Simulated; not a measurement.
# HgIrOs2S4Co, a composed functional: a self-consistent calculation at fixed positions

Program: an electronic-structure code (development build), plane waves with its own PAW datasets. The cell is a crystal's, with a point defect. It was generated, and needn't be a real material.

## Input

Lengths are in Å, energies in eV and positions fractional. Keys for the starting density, mixing and convergence are left out.

```yaml
crystal:
  lattice:
    - [-0.00906, 5.551692, -0.007545]
    - [5.524837, -0.00906, 0.006473]
    - [2.751589, 2.778659, -5.393433]
  atoms:
    - { symbol: Hg, position: [0.985971, 0.994677, 0.006892] }
    - { symbol: Ir, position: [0.521577, 0.50255, 0.996945] }
    - { symbol: Os, position: [0.253973, 0.758646, 0.498627] }
    - { symbol: Os, position: [0.762133, 0.266868, 0.494934] }
    - { symbol: S, position: [0.630769, 0.608984, 0.258513] }
    - { symbol: S, position: [0.40576, 0.881525, 0.734205] }
    - { symbol: S, position: [0.122812, 0.124328, 0.278655] }
    - { symbol: S, position: [0.896392, 0.379343, 0.724194] }
    - { symbol: Co, position: [0.456647, 0.039488, 0.009756] }
kpoints:
  mp_grid: { grid: [4, 4, 4], shift: [0.5, 0.0, 0.0] }
magnetization:
  spin_polarized: false
scf:
  occupations: { method: fermi_dirac, width: 0.0116 }
  lower_state_search: "off"
hamiltonian:
  pseudopotentials: { kind: paw }
  xc: { exchange: r2scan, correlation: pbe }
total_charge: -1
basis:
  ecutwfc: 500
```

## Result

- Free energy: -57300.8044 eV per cell, -6366.7560 eV per atom (its zero depends on the PAW datasets)
- Energy extrapolated to zero smearing: -57300.8027 eV per cell
- Valence electrons: 111
- k-points at the start of the run: 32
- Spin: not polarised

Electrons near each atom are the smooth valence density's integral over a sphere (radii in Å: Hg 1.40, Ir 1.40, Os 1.40, S 1.32, Co 1.39). The spheres may overlap, only waves up to 11 Å⁻¹ are summed, and the values aren't ionic charges.

| Atom | Electrons |
|---|---|
| Hg 1 | 18.90 |
| Ir 2 | 16.10 |
| Os 3 | 15.02 |
| Os 4 | 15.20 |
| S 5 | 5.84 |
| S 6 | 5.72 |
| S 7 | 5.89 |
| S 8 | 5.86 |
| Co 9 | 16.98 |

Long-wave Fourier components of the smooth valence density, as its integral over the cell times exp(-iG·r), in electrons:

| h k l | d, Å | Re | Im |
|---|---|---|---|
| 0 0 1 | 5.393 | 17.7 | -1.95 |
| 1 0 1 | 4.942 | -12.9 | -0.92 |
| 1 0 0 | 4.931 | -11.1 | -0.45 |
| 0 1 0 | 4.922 | 16.4 | -3.23 |
| 0 1 1 | 4.913 | 16.9 | -3.85 |
| 1 -1 0 | 3.922 | -7.74 | -7.93 |
| 1 1 1 | 3.910 | -9.52 | 2.62 |
| 1 -1 1 | 3.178 | 30.1 | -16.9 |
| 1 -1 -1 | 3.167 | 32.8 | 3.75 |
| 1 1 2 | 3.166 | 30.4 | 9.83 |
| 1 1 0 | 3.165 | 28.4 | -13.9 |
| 1 0 2 | 3.022 | -9.06 | -0.90 |
| 0 1 -1 | 3.017 | 15.6 | -1.01 |
| 1 0 -1 | 3.014 | -10.5 | -0.67 |

This state isn't known to be the ground state.
